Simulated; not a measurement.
# FeO3La, PBE +U: a self-consistent calculation at fixed positions

Program: an electronic-structure code (development build), plane waves with its own PAW datasets. The cell is a known structure type with other elements put in, at an estimated volume. It was generated, and needn't be a real material.

## Input

Lengths are in Å, energies in eV and positions fractional. Keys for the starting density, mixing and convergence are left out.

```yaml
crystal:
  lattice:
    - [4.04740374, 0.0, 0.0]
    - [0.0, 4.04740374, 0.0]
    - [0.0, 0.0, 4.04740374]
  atoms:
    - { symbol: Fe, position: [0.0, 0.0, 0.0], spin: 5.0 }
    - { symbol: O, position: [0.5, 0.0, 0.0] }
    - { symbol: O, position: [0.0, 0.5, 0.0] }
    - { symbol: O, position: [0.0, 0.0, 0.5] }
    - { symbol: La, position: [0.5, 0.5, 0.5] }
kpoints:
  mp_grid: { grid: [5, 5, 5], shift: [0.5, 0.5, 0.5] }
magnetization:
  spin_polarized: true
scf:
  occupations: { method: gaussian, width: 0.077 }
hamiltonian:
  pseudopotentials: { kind: paw }
  xc: pbe
  hubbard:
    projectors: all-electron-ortho-atomic
    sites: [{ species: Fe, l: d, u_eff: 3.12 }]
basis:
  ecutwfc: 420
```

## Result

- Free energy: -12435.2088 eV per cell, -2487.0418 eV per atom (its zero depends on the PAW datasets)
- Energy extrapolated to zero smearing: -12435.2082 eV per cell
- Valence electrons: 45
- k-points at the start of the run: 10
- Spin: collinear
- Total spin moment of the cell: about 5.0 μB

Electrons near each atom are the smooth valence density's integral over a sphere (radii in Å: Fe 1.40, O 0.95, La 1.40). The spheres may overlap, only waves up to 11 Å⁻¹ are summed, and the values aren't ionic charges. The spin moments are the program's own, from other spheres that don't overlap.

| Atom | Electrons | Spin moment, μB |
|---|---|---|
| Fe 1 | 15.80 | 3.95 |
| O 2 | 5.66 | 0.22 |
| O 3 | 5.66 | 0.22 |
| O 4 | 5.66 | 0.22 |
| La 5 | 8.01 | 0.00 |

Eigenvalues of the Hubbard occupation matrices (spin up; spin down):

- Fe 1 3d: 0.99 0.99 1.00 1.00 1.00; 0.11 0.11 0.11 0.25 0.25

Long-wave Fourier components of the smooth valence density, as the integral over the cell of the density times exp(-iG·r), in electrons:

| h k l | d, Å | Re | Im |
|---|---|---|---|
| 0 0 1 | 4.047 | 12.1 | 0.00 |
| 0 1 0 | 4.047 | 12.1 | 0.00 |
| 1 0 0 | 4.047 | 12.1 | 0.00 |
| 0 1 1 | 2.862 | 10.1 | 0.00 |
| 0 1 -1 | 2.862 | 10.1 | 0.00 |
| 1 0 1 | 2.862 | 10.1 | 0.00 |
| 1 0 -1 | 2.862 | 10.1 | 0.00 |
| 1 1 0 | 2.862 | 10.1 | 0.00 |
| 1 -1 0 | 2.862 | 10.1 | 0.00 |
| 1 1 1 | 2.337 | -3.87 | 0.00 |
| 1 1 -1 | 2.337 | -3.87 | 0.00 |
| 1 -1 1 | 2.337 | -3.87 | 0.00 |
| 1 -1 -1 | 2.337 | -3.87 | 0.00 |
| 0 0 2 | 2.024 | 19.1 | 0.00 |

This state isn't known to be the ground state.
